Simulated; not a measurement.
# Ba2Hg2Ge2S8, r2SCAN: a self-consistent calculation at fixed positions

Program: an electronic-structure code (development build), plane waves with its own PAW datasets. The cell is a known structure type with other elements put in, at an estimated volume. It was generated, and needn't be a real material.

## Input

Lengths are in Å, energies in eV and positions fractional. Keys for the starting density, mixing and convergence are left out.

```yaml
crystal:
  lattice:
    - [-10.760021, 0.0, 0.0]
    - [0.0, -5.273892, 3.195358]
    - [0.0, 5.273892, 3.195358]
  atoms:
    - { symbol: Ba, position: [0.0, 0.99968, 0.99968] }
    - { symbol: Ba, position: [0.5, 0.99968, 0.99968] }
    - { symbol: Hg, position: [0.75, 0.60214, 0.26426] }
    - { symbol: Hg, position: [0.25, 0.26426, 0.60214] }
    - { symbol: Ge, position: [0.75, 0.26324, 0.69656] }
    - { symbol: Ge, position: [0.25, 0.69656, 0.26324] }
    - { symbol: S, position: [0.41699, 0.92513, 0.46627] }
    - { symbol: S, position: [0.58301, 0.46627, 0.92513] }
    - { symbol: S, position: [0.08301, 0.92513, 0.46627] }
    - { symbol: S, position: [0.91699, 0.46627, 0.92513] }
    - { symbol: S, position: [0.75, 0.89248, 0.69392] }
    - { symbol: S, position: [0.25, 0.69392, 0.89248] }
    - { symbol: S, position: [0.75, 0.18434, 0.30746] }
    - { symbol: S, position: [0.25, 0.30746, 0.18434] }
kpoints:
  mp_grid: { grid: [2, 4, 4], shift: [0.5, 0.5, 0.5] }
magnetization:
  spin_polarized: false
scf:
  occupations: { method: fermi_dirac }
  lower_state_search: "off"
hamiltonian:
  pseudopotentials: { kind: paw }
  xc: r2scan
basis:
  ecutwfc: 500
```

## Result

- Free energy: -55451.2276 eV per cell, -3960.8020 eV per atom (its zero depends on the PAW datasets)
- Energy extrapolated to zero smearing: -55451.2276 eV per cell
- Valence electrons: 136
- k-points at the start of the run: 6
- Spin: not polarised

Electrons near each atom are the smooth valence density's integral over a sphere (radii in Å: Ba 1.40, Hg 1.40, Ge 1.40, S 1.32). The spheres may overlap, only waves up to 11 Å⁻¹ are summed, and the values aren't ionic charges.

| Atom | Electrons |
|---|---|
| Ba 1 | 7.34 |
| Ba 2 | 7.34 |
| Hg 3 | 18.62 |
| Hg 4 | 18.62 |
| Ge 5 | 13.25 |
| Ge 6 | 13.25 |
| S 7 | 5.35 |
| S 8 | 5.35 |
| S 9 | 5.35 |
| S 10 | 5.35 |
| S 11 | 5.41 |
| S 12 | 5.41 |
| S 13 | 5.38 |
| S 14 | 5.38 |

Long-wave Fourier components of the smooth valence density, as its integral over the cell times exp(-iG·r), in electrons:

| h k l | d, Å | Re | Im |
|---|---|---|---|
| 0 0 1 | 5.466 | -5.00 | -6.43 |
| 0 1 0 | 5.466 | -5.00 | -6.43 |
| 2 0 0 | 5.380 | -53.9 | 0.00 |
| 0 1 -1 | 5.274 | -34.7 | 0.00 |
| 1 0 1 | 4.873 | -0.75 | 8.71 |
| 1 0 -1 | 4.873 | 0.75 | 8.71 |
| 1 1 0 | 4.873 | 0.75 | -8.71 |
| 1 -1 0 | 4.873 | -0.75 | -8.71 |
| 1 1 -1 | 4.736 | 18.1 | 0.00 |
| 1 -1 1 | 4.736 | -18.1 | 0.00 |
| 2 0 1 | 3.834 | 25.3 | 8.45 |
| 2 0 -1 | 3.834 | 25.3 | -8.45 |
| 2 1 0 | 3.834 | 25.3 | 8.45 |
| 2 -1 0 | 3.834 | 25.3 | -8.45 |

This state isn't known to be the ground state.
